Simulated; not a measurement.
# Cr4S8Cd2, PBE +U: a self-consistent calculation at fixed positions

Program: an electronic-structure code (development build), plane waves with its own PAW datasets. The cell is a crystal's, with a point defect. It was generated, and needn't be a real material.

## Input

Lengths are in Å, energies in eV and positions fractional. Keys for the starting density, mixing and convergence are left out.

```yaml
crystal:
  lattice:
    - [-0.10542, 5.233517, 4.890449]
    - [5.018435, -0.114606, 4.899634]
    - [4.836634, 5.060901, 0.067195]
  symmetry: { detect: false, time_reversal: true }
  atoms:
    - { symbol: Cr, position: [0.6384, 0.615354, 0.622642], spin: 3.0 }
    - { symbol: Cr, position: [0.151568, 0.586946, 0.636359], spin: 3.0 }
    - { symbol: S, position: [0.629553, 0.623347, 0.13397] }
    - { symbol: Cr, position: [0.61638, 0.137309, 0.617045], spin: -3.0 }
    - { symbol: S, position: [0.395515, 0.412451, 0.367732] }
    - { symbol: S, position: [0.414208, 0.860507, 0.8589] }
    - { symbol: Cr, position: [0.384589, 0.392833, 0.836062], spin: -3.0 }
    - { symbol: S, position: [0.853387, 0.412957, 0.863832] }
    - { symbol: S, position: [0.814194, 0.39347, 0.409264] }
    - { symbol: S, position: [0.848576, 0.850896, 0.888914] }
    - { symbol: S, position: [0.384391, 0.838755, 0.376245] }
    - { symbol: S, position: [0.868064, 0.844602, 0.429208] }
    - { symbol: Cd, position: [0.991286, 0.993675, 0.003671] }
    - { symbol: Cd, position: [0.241651, 0.24354, 0.253915] }
kpoints:
  mp_grid: { grid: [3, 3, 3], shift: [0.5, 0.5, 0.0] }
magnetization:
  spin_polarized: true
scf:
  occupations: { method: fermi_dirac }
  lower_state_search: standard
hamiltonian:
  pseudopotentials: { kind: paw }
  xc: pbe
  hubbard:
    projectors: all-electron-ortho-atomic
    sites: [{ species: Cr, l: d, u_eff: 1.71 }]
total_charge: 1
basis:
  ecutwfc: 420
```

## Result

- Free energy: -37240.9269 eV per cell, -2660.0662 eV per atom (its zero depends on the PAW datasets)
- Energy extrapolated to zero smearing: -37240.8567 eV per cell
- Valence electrons: 143
- k-points at the start of the run: 14
- Spin: collinear
- Total spin moment of the cell: about 4.8 μB

Electrons near each atom are the smooth valence density's integral over a sphere (radii in Å: Cr 1.40, S 1.32, Cd 1.40). The spheres may overlap, only waves up to 11 Å⁻¹ are summed, and the values aren't ionic charges. The spin moments are the program's own, from other spheres that don't overlap.

| Atom | Electrons | Spin moment, μB |
|---|---|---|
| Cr 1 | 13.73 | 2.53 |
| Cr 2 | 13.60 | 2.70 |
| S 3 | 5.52 | 0.07 |
| Cr 4 | 13.49 | 2.75 |
| S 5 | 5.57 | -0.09 |
| S 6 | 5.36 | -0.06 |
| Cr 7 | 13.54 | -3.30 |
| S 8 | 5.42 | -0.08 |
| S 9 | 5.55 | -0.07 |
| S 10 | 5.50 | -0.07 |
| S 11 | 5.42 | -0.07 |
| S 12 | 5.46 | -0.14 |
| Cd 13 | 18.96 | 0.00 |
| Cd 14 | 18.91 | -0.04 |

Long-wave Fourier components of the smooth valence density, as its integral over the cell times exp(-iG·r), in electrons:

| h k l | d, Å | Re | Im |
|---|---|---|---|
| 0 1 0 | 5.897 | -7.18 | -8.46 |
| 1 0 0 | 5.879 | -4.56 | -6.73 |
| 1 1 1 | 5.730 | -4.65 | 8.28 |
| 0 0 1 | 5.625 | -4.47 | 14.0 |
| 1 0 1 | 5.198 | 4.01 | -15.0 |
| 0 1 1 | 4.974 | 5.73 | -15.0 |
| 1 1 0 | 4.861 | 1.05 | 14.6 |
| 1 -1 0 | 3.700 | 31.9 | 1.20 |
| 2 1 1 | 3.572 | 30.5 | 7.26 |
| 0 1 -1 | 3.529 | 30.3 | 8.97 |
| 1 2 1 | 3.505 | 29.9 | 5.43 |
| 1 1 2 | 3.496 | 30.4 | 0.60 |
| 1 0 -1 | 3.449 | 30.5 | 3.66 |
| 2 0 1 | 3.158 | 26.8 | 34.1 |

This state isn't known to be the ground state.
